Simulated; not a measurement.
# FSe4Cd, r2SCAN: a self-consistent calculation at fixed positions

Program: an electronic-structure code (development build), plane waves with its own PAW datasets. The cell is a known structure type with other elements put in, at an estimated volume. It was generated, and needn't be a real material.

## Input

Lengths are in Å, energies in eV and positions fractional. Keys for the starting density, mixing and convergence are left out.

```yaml
crystal:
  lattice:
    - [0.0, 0.0, 4.399907]
    - [5.832671, -5.832671, 2.199953]
    - [5.832671, 5.832671, -2.199953]
  atoms:
    - { symbol: F, position: [0.0, 0.0, 0.0] }
    - { symbol: Se, position: [0.424, 0.014, 0.282] }
    - { symbol: Se, position: [0.562, 0.282, 0.986] }
    - { symbol: Se, position: [0.156, 0.986, 0.718] }
    - { symbol: Se, position: [0.858, 0.718, 0.014] }
    - { symbol: Cd, position: [0.75, 0.5, 0.5] }
kpoints:
  mp_grid: { grid: [5, 3, 3], shift: [0.5, 0.0, 0.0] }
magnetization:
  spin_polarized: false
scf:
  occupations: { method: fermi_dirac }
  lower_state_search: "off"
hamiltonian:
  pseudopotentials: { kind: paw }
  xc: r2scan
basis:
  ecutwfc: 500
```

## Result

- Free energy: -30978.0716 eV per cell, -5163.0119 eV per atom (its zero depends on the PAW datasets)
- Energy extrapolated to zero smearing: -30977.8122 eV per cell
- Valence electrons: 91
- k-points at the start of the run: 23
- Spin: not polarised

Electrons near each atom are the smooth valence density's integral over a sphere (radii in Å: F 0.96, Se 1.40, Cd 1.40). The spheres may overlap, only waves up to 11 Å⁻¹ are summed, and the values aren't ionic charges.

| Atom | Electrons |
|---|---|
| F 1 | 6.50 |
| Se 2 | 14.40 |
| Se 3 | 14.40 |
| Se 4 | 14.40 |
| Se 5 | 14.40 |
| Cd 6 | 18.48 |

Long-wave Fourier components of the smooth valence density, as its integral over the cell times exp(-iG·r), in electrons:

| h k l | d, Å | Re | Im |
|---|---|---|---|
| 0 0 1 | 8.249 | 12.1 | 0.00 |
| 0 1 0 | 8.249 | 12.1 | 0.00 |
| 0 1 -1 | 5.833 | 12.9 | 0.00 |
| 0 1 1 | 5.833 | 12.9 | 0.00 |
| 0 0 2 | 4.124 | 23.4 | 0.00 |
| 0 2 0 | 4.124 | 23.4 | 0.00 |
| 1 0 0 | 4.117 | -1.86 | 14.2 |
| 1 0 -1 | 4.117 | -1.86 | -14.2 |
| 1 1 0 | 4.117 | -1.86 | -14.2 |
| 1 1 -1 | 4.117 | -1.86 | 14.2 |
| 0 1 -2 | 3.689 | -41.0 | 0.00 |
| 0 2 -1 | 3.689 | -31.1 | 0.00 |
| 0 1 2 | 3.689 | -31.1 | 0.00 |
| 0 2 1 | 3.689 | -41.0 | 0.00 |

This state isn't known to be the ground state.
